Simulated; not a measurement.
# Mg4S2Si2, HSE06: a self-consistent calculation at fixed positions

Program: an electronic-structure code (development build), plane waves with its own PAW datasets. The cell is a known structure type with other elements put in, at an estimated volume. It was generated, and needn't be a real material.

## Input

Lengths are in Å, energies in eV and positions fractional. Keys for the starting density, mixing and convergence are left out.

```yaml
crystal:
  lattice:
    - [2.225338, 3.854397, 0.0]
    - [-2.225338, 3.854397, 0.0]
    - [0.0, 0.0, 8.936925]
  atoms:
    - { symbol: Mg, position: [0.33333, 0.33334, 0.5782] }
    - { symbol: Mg, position: [0.66666, 0.66667, 0.0782] }
    - { symbol: Mg, position: [0.33333, 0.33334, 0.9218] }
    - { symbol: Mg, position: [0.66667, 0.66667, 0.4218] }
    - { symbol: S, position: [0.33333, 0.33334, 0.25] }
    - { symbol: S, position: [0.66666, 0.66667, 0.75] }
    - { symbol: Si, position: [0.0, 0.0, 0.25] }
    - { symbol: Si, position: [0.0, 0.0, 0.75] }
kpoints:
  mp_grid: { grid: [3, 3, 1], shift: [0, 0, 0] }
magnetization:
  spin_polarized: false
scf:
  occupations: { method: fermi_dirac }
hamiltonian:
  pseudopotentials: { kind: paw }
  xc: hse06
basis:
  ecutwfc: 420
```

## Result

The hybrid ran on the mesh above. Its free energy and density were then corrected to a 5×5×2 mesh, by adding the change that a PBE run showed between the two meshes.

- Free energy: -10771.0280 eV per cell, -1346.3785 eV per atom (its zero depends on the PAW datasets)
- Valence electrons: 60
- k-points at the start of the run: 3
- Spin: not polarised

Electrons near each atom are the smooth valence density's integral over a sphere (radii in Å: Mg 1.40, S 1.32, Si 1.40). The spheres may overlap, only waves up to 11 Å⁻¹ are summed, and the values aren't ionic charges.

| Atom | Electrons |
|---|---|
| Mg 1 | 8.87 |
| Mg 2 | 8.87 |
| Mg 3 | 8.87 |
| Mg 4 | 8.87 |
| S 5 | 5.28 |
| S 6 | 5.28 |
| Si 7 | 3.06 |
| Si 8 | 3.06 |

Long-wave Fourier components of the smooth valence density, as its integral over the cell times exp(-iG·r), in electrons:

| h k l | d, Å | Re | Im |
|---|---|---|---|
| 0 0 2 | 4.468 | 5.64 | 0.00 |
| 1 0 0 | 3.854 | -15.5 | 0.00 |
| 0 1 0 | 3.854 | -15.5 | 0.00 |
| 1 1 0 | 3.854 | -15.5 | 0.00 |
| 1 0 1 | 3.539 | 6.65 | 0.00 |
| 1 0 -1 | 3.539 | -6.65 | 0.00 |
| 0 1 1 | 3.539 | 6.65 | 0.00 |
| 0 1 -1 | 3.539 | -6.65 | 0.00 |
| 1 1 1 | 3.539 | -6.65 | 0.00 |
| 1 1 -1 | 3.539 | 6.65 | 0.00 |
| 0 1 2 | 2.919 | -6.99 | 0.00 |
| 0 1 -2 | 2.919 | -6.99 | 0.00 |
| 1 0 2 | 2.919 | -6.99 | 0.00 |
| 1 0 -2 | 2.919 | -6.99 | 0.00 |

This state isn't known to be the ground state.
